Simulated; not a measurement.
# Co6W2, PBE: a self-consistent calculation at fixed positions

Program: an electronic-structure code (development build), plane waves with its own PAW datasets. The cell is strained, with displaced atoms. It was generated, and needn't be a real material.

## Input

Lengths are in Å, energies in eV and positions fractional. Keys for the starting density, mixing and convergence are left out.

```yaml
crystal:
  lattice:
    - [2.518908, 4.552007, -0.006691]
    - [-2.53682, 4.562349, 0.041661]
    - [-0.038908, 0.016247, 4.086543]
  atoms:
    - { symbol: Co, position: [0.836416, 0.789489, 0.243563] }
    - { symbol: Co, position: [0.164498, 0.700063, 0.749924] }
    - { symbol: Co, position: [0.302412, 0.829025, 0.27334] }
    - { symbol: Co, position: [0.17083, 0.149, 0.810051] }
    - { symbol: Co, position: [0.836709, 0.34121, 0.26569] }
    - { symbol: Co, position: [0.665238, 0.1446, 0.769942] }
    - { symbol: W, position: [0.338, 0.330405, 0.244314] }
    - { symbol: W, position: [0.669983, 0.664146, 0.728464] }
kpoints:
  mp_grid: { grid: [4, 4, 5], shift: [0.5, 0.5, 0.0] }
magnetization:
  spin_polarized: false
scf:
  occupations: { method: fermi_dirac }
  lower_state_search: "off"
hamiltonian:
  pseudopotentials: { kind: paw }
  xc: pbe
basis:
  ecutwfc: 420
```

## Result

- Free energy: -51526.1762 eV per cell, -6440.7720 eV per atom (its zero depends on the PAW datasets)
- Energy extrapolated to zero smearing: -51526.0354 eV per cell
- Valence electrons: 130
- k-points at the start of the run: 40
- Spin: not polarised

Electrons near each atom are the smooth valence density's integral over a sphere (radii in Å: Co 1.39, W 1.40). The spheres may overlap, only waves up to 11 Å⁻¹ are summed, and the values aren't ionic charges.

| Atom | Electrons |
|---|---|
| Co 1 | 17.40 |
| Co 2 | 17.24 |
| Co 3 | 17.30 |
| Co 4 | 17.26 |
| Co 5 | 17.27 |
| Co 6 | 17.21 |
| W 7 | 12.71 |
| W 8 | 12.78 |

Long-wave Fourier components of the smooth valence density, as its integral over the cell times exp(-iG·r), in electrons:

| h k l | d, Å | Re | Im |
|---|---|---|---|
| 1 1 0 | 4.557 | 4.68 | -2.09 |
| 0 1 0 | 4.428 | 5.64 | 5.20 |
| 1 0 0 | 4.413 | 7.23 | -1.36 |
| 0 0 1 | 4.086 | 3.18 | -0.97 |
| 1 1 1 | 3.054 | -12.6 | 4.00 |
| 0 1 1 | 3.034 | 11.4 | 2.19 |
| 1 1 -1 | 3.030 | 6.18 | -1.57 |
| 1 0 -1 | 3.018 | -5.56 | 0.26 |
| 1 0 1 | 2.979 | 9.55 | -5.69 |
| 0 1 -1 | 2.973 | -3.41 | -14.5 |
| 1 2 0 | 2.608 | -9.03 | 4.11 |
| 2 1 0 | 2.599 | -9.86 | -13.5 |
| 1 -1 0 | 2.527 | -11.2 | -8.64 |
| 2 2 0 | 2.279 | -28.4 | -3.51 |

This state isn't known to be the ground state.
